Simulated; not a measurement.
# CsF6In, PBE: a self-consistent calculation at fixed positions

Program: an electronic-structure code (development build), plane waves with its own PAW datasets. The cell is a known structure type with other elements put in, then strained and with its atoms displaced. It was generated, and needn't be a real material.

## Input

Lengths are in Å, energies in eV and positions fractional. Keys for the starting density, mixing and convergence are left out.

```yaml
crystal:
  lattice:
    - [3.897963, 2.328395, 2.481033]
    - [-3.848858, 2.255393, 2.470317]
    - [-0.038668, -4.623005, 2.510547]
  atoms:
    - { symbol: Cs, position: [0.501541, 0.501316, 0.504451] }
    - { symbol: F, position: [0.253135, 0.897843, 0.25841] }
    - { symbol: F, position: [0.267487, 0.259341, 0.901748] }
    - { symbol: F, position: [0.89895, 0.25817, 0.258343] }
    - { symbol: F, position: [0.740339, 0.106805, 0.738749] }
    - { symbol: F, position: [0.103879, 0.738056, 0.739193] }
    - { symbol: F, position: [0.741234, 0.741926, 0.10374] }
    - { symbol: In, position: [0.006869, 0.007173, 0.0091] }
kpoints:
  mp_grid: { grid: [4, 4, 4], shift: [0.0, 0.0, 0.0] }
magnetization:
  spin_polarized: false
scf:
  occupations: { method: fermi_dirac }
  lower_state_search: "off"
hamiltonian:
  pseudopotentials: { kind: paw }
  xc: pbe
basis:
  ecutwfc: 420
```

## Result

- Free energy: -16115.2355 eV per cell, -2014.4044 eV per atom (its zero depends on the PAW datasets)
- Energy extrapolated to zero smearing: -16115.0395 eV per cell
- Valence electrons: 64
- k-points at the start of the run: 36
- Spin: not polarised

Electrons near each atom are the smooth valence density's integral over a sphere (radii in Å: Cs 1.40, F 0.96, In 1.40). The spheres may overlap, only waves up to 11 Å⁻¹ are summed, and the values aren't ionic charges.

| Atom | Electrons |
|---|---|
| Cs 1 | 6.67 |
| F 2 | 6.68 |
| F 3 | 6.63 |
| F 4 | 6.66 |
| F 5 | 6.62 |
| F 6 | 6.60 |
| F 7 | 6.61 |
| In 8 | 12.54 |

Long-wave Fourier components of the smooth valence density, as its integral over the cell times exp(-iG·r), in electrons:

| h k l | d, Å | Re | Im |
|---|---|---|---|
| 0 0 1 | 5.098 | 13.1 | -0.61 |
| 1 0 0 | 5.024 | 13.0 | -0.45 |
| 0 1 0 | 4.969 | 12.9 | -0.56 |
| 1 0 -1 | 3.994 | 9.91 | 0.57 |
| 0 1 -1 | 3.929 | 9.90 | 0.34 |
| 1 -1 0 | 3.873 | 9.80 | -0.38 |
| 0 1 1 | 3.276 | 12.7 | -1.34 |
| 1 0 1 | 3.271 | 12.3 | -1.54 |
| 1 1 0 | 3.269 | 13.0 | -0.37 |
| 1 1 -1 | 3.124 | 14.0 | -0.21 |
| 1 -1 -1 | 3.101 | 14.1 | 0.76 |
| 1 -1 1 | 3.067 | 14.2 | -1.15 |
| 0 0 2 | 2.549 | -8.22 | -1.27 |
| 2 0 0 | 2.512 | -8.33 | -0.49 |

This state isn't known to be the ground state.
